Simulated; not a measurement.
# Er2BaNiO5, PBE: a self-consistent calculation at fixed positions

Program: an electronic-structure code (development build), plane waves with its own PAW datasets. The cell is a slab in vacuum. It was generated, and needn't be a real material.

## Input

Lengths are in Å, energies in eV and positions fractional. Keys for the starting density, mixing and convergence are left out.

```yaml
crystal:
  lattice:
    - [6.63138, 0.0, 0.0]
    - [2.654815, 5.212134, 0.0]
    - [0.0, 0.0, 15.476826]
  atoms:
    - { symbol: Er, position: [0.763913, 0.102432, 0.168041] }
    - { symbol: Er, position: [0.47844, 0.749209, 0.082932] }
    - { symbol: Ba, position: [0.116668, 0.450931, 0.134169] }
    - { symbol: Ni, position: [0.026972, 0.984451, 0.025507] }
    - { symbol: O, position: [0.757093, 0.357177, 0.049687] }
    - { symbol: O, position: [0.7496, 0.897115, 0.059343] }
    - { symbol: O, position: [0.507027, 0.517738, 0.222967] }
    - { symbol: O, position: [0.492231, 0.014129, 0.211781] }
    - { symbol: O, position: [0.127991, 0.94305, 0.137626] }
kpoints:
  mp_grid: { grid: [3, 4, 1], shift: [0.5, 0.5, 0.0] }
magnetization:
  spin_polarized: false
scf:
  occupations: { method: fermi_dirac }
  lower_state_search: "off"
hamiltonian:
  pseudopotentials: { kind: paw }
  xc: pbe
basis:
  ecutwfc: 420
```

## Result

- Free energy: -38799.3731 eV per cell, -4311.0415 eV per atom (its zero depends on the PAW datasets)
- Energy extrapolated to zero smearing: -38798.7750 eV per cell
- Valence electrons: 102
- k-points at the start of the run: 6
- Spin: not polarised

Electrons near each atom are the smooth valence density's integral over a sphere (radii in Å: Er 1.40, Ba 1.40, Ni 1.38, O 0.95). The spheres may overlap, only waves up to 11 Å⁻¹ are summed, and the values aren't ionic charges.

| Atom | Electrons |
|---|---|
| Er 1 | 20.26 |
| Er 2 | 20.00 |
| Ba 3 | 7.32 |
| Ni 4 | 17.66 |
| O 5 | 5.55 |
| O 6 | 5.59 |
| O 7 | 5.39 |
| O 8 | 5.45 |
| O 9 | 5.66 |

Long-wave Fourier components of the smooth valence density, as its integral over the cell times exp(-iG·r), in electrons:

| h k l | d, Å | Re | Im |
|---|---|---|---|
| 0 0 1 | 15.477 | 70.5 | -59.6 |
| 0 0 2 | 7.738 | 12.5 | -66.1 |
| 1 0 0 | 5.909 | -3.36 | 16.3 |
| 1 0 1 | 5.520 | 16.2 | 19.3 |
| 1 0 -1 | 5.520 | -7.39 | -0.39 |
| 1 1 0 | 5.272 | 30.9 | -5.40 |
| 0 1 0 | 5.212 | 30.7 | 8.11 |
| 0 0 3 | 5.159 | -14.8 | -32.8 |
| 1 1 1 | 4.991 | 26.4 | -23.5 |
| 1 1 -1 | 4.991 | 21.3 | 4.68 |
| 0 1 1 | 4.939 | 23.3 | -4.25 |
| 0 1 -1 | 4.939 | 23.4 | 26.1 |
| 1 0 2 | 4.696 | 25.8 | 1.78 |
| 1 0 -2 | 4.696 | 3.01 | -8.14 |

This state isn't known to be the ground state.
